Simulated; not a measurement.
# P4Cu8Sr, revPBE: a self-consistent calculation at fixed positions

Program: an electronic-structure code (development build), plane waves with its own PAW datasets. The cell is a known structure type with other elements put in, then strained and with its atoms displaced. It was generated, and needn't be a real material.

## Input

Lengths are in Å, energies in eV and positions fractional. Keys for the starting density, mixing and convergence are left out.

```yaml
crystal:
  lattice:
    - [-0.046389, -0.139659, 3.915548]
    - [4.96434, -5.041359, 2.080338]
    - [5.177617, 5.208247, -2.202257]
  atoms:
    - { symbol: P, position: [0.443722, 0.805726, 0.646161] }
    - { symbol: P, position: [0.192846, 0.342941, 0.829628] }
    - { symbol: P, position: [0.590415, 0.204353, 0.365575] }
    - { symbol: P, position: [0.767508, 0.645475, 0.187181] }
    - { symbol: Cu, position: [0.711529, 0.553129, 0.901391] }
    - { symbol: Cu, position: [0.202723, 0.105205, 0.581033] }
    - { symbol: Cu, position: [0.31262, 0.426175, 0.075847] }
    - { symbol: Cu, position: [0.743497, 0.912522, 0.412641] }
    - { symbol: Cu, position: [0.409626, 0.607621, 0.399407] }
    - { symbol: Cu, position: [0.059036, 0.622225, 0.661167] }
    - { symbol: Cu, position: [0.6044, 0.312893, 0.60068] }
    - { symbol: Cu, position: [0.924296, 0.379405, 0.356014] }
    - { symbol: Sr, position: [0.01827, 0.987307, 0.010678] }
kpoints:
  mp_grid: { grid: [5, 3, 3], shift: [0.0, 0.0, 0.5] }
magnetization:
  spin_polarized: false
scf:
  occupations: { method: cold, width: 0.0184 }
  lower_state_search: "off"
hamiltonian:
  pseudopotentials: { kind: paw }
  xc: revpbe
total_charge: -1
basis:
  ecutwfc: 420
```

## Result

- Free energy: -59599.5399 eV per cell, -4584.5800 eV per atom (its zero depends on the PAW datasets)
- Energy extrapolated to zero smearing: -59599.5399 eV per cell
- Valence electrons: 183
- k-points at the start of the run: 23
- Spin: not polarised

Electrons near each atom are the smooth valence density's integral over a sphere (radii in Å: P 1.39, Cu 1.40, Sr 1.40). The spheres may overlap, only waves up to 11 Å⁻¹ are summed, and the values aren't ionic charges.

| Atom | Electrons |
|---|---|
| P 1 | 4.91 |
| P 2 | 5.46 |
| P 3 | 5.80 |
| P 4 | 4.88 |
| Cu 5 | 19.01 |
| Cu 6 | 19.02 |
| Cu 7 | 19.24 |
| Cu 8 | 18.80 |
| Cu 9 | 18.88 |
| Cu 10 | 18.84 |
| Cu 11 | 19.29 |
| Cu 12 | 19.16 |
| Sr 13 | 8.02 |

Long-wave Fourier components of the smooth valence density, as its integral over the cell times exp(-iG·r), in electrons:

| h k l | d, Å | Re | Im |
|---|---|---|---|
| 0 0 1 | 7.266 | -43.6 | 2.16 |
| 0 1 0 | 7.039 | -44.4 | -8.59 |
| 0 1 1 | 5.068 | -17.5 | 4.78 |
| 0 1 -1 | 5.043 | -16.3 | 4.90 |
| 1 1 -1 | 3.734 | -6.77 | 1.31 |
| 1 0 -1 | 3.673 | -4.58 | -9.28 |
| 0 0 2 | 3.633 | 29.9 | 3.51 |
| 1 1 0 | 3.619 | 2.17 | 2.88 |
| 1 0 0 | 3.559 | -0.75 | 3.99 |
| 0 2 0 | 3.519 | 26.0 | -1.59 |
| 0 1 2 | 3.235 | -13.4 | -15.8 |
| 0 1 -2 | 3.222 | 28.8 | 1.34 |
| 0 2 1 | 3.174 | 48.8 | -0.67 |
| 0 2 -1 | 3.161 | -9.43 | 15.0 |

This state isn't known to be the ground state.
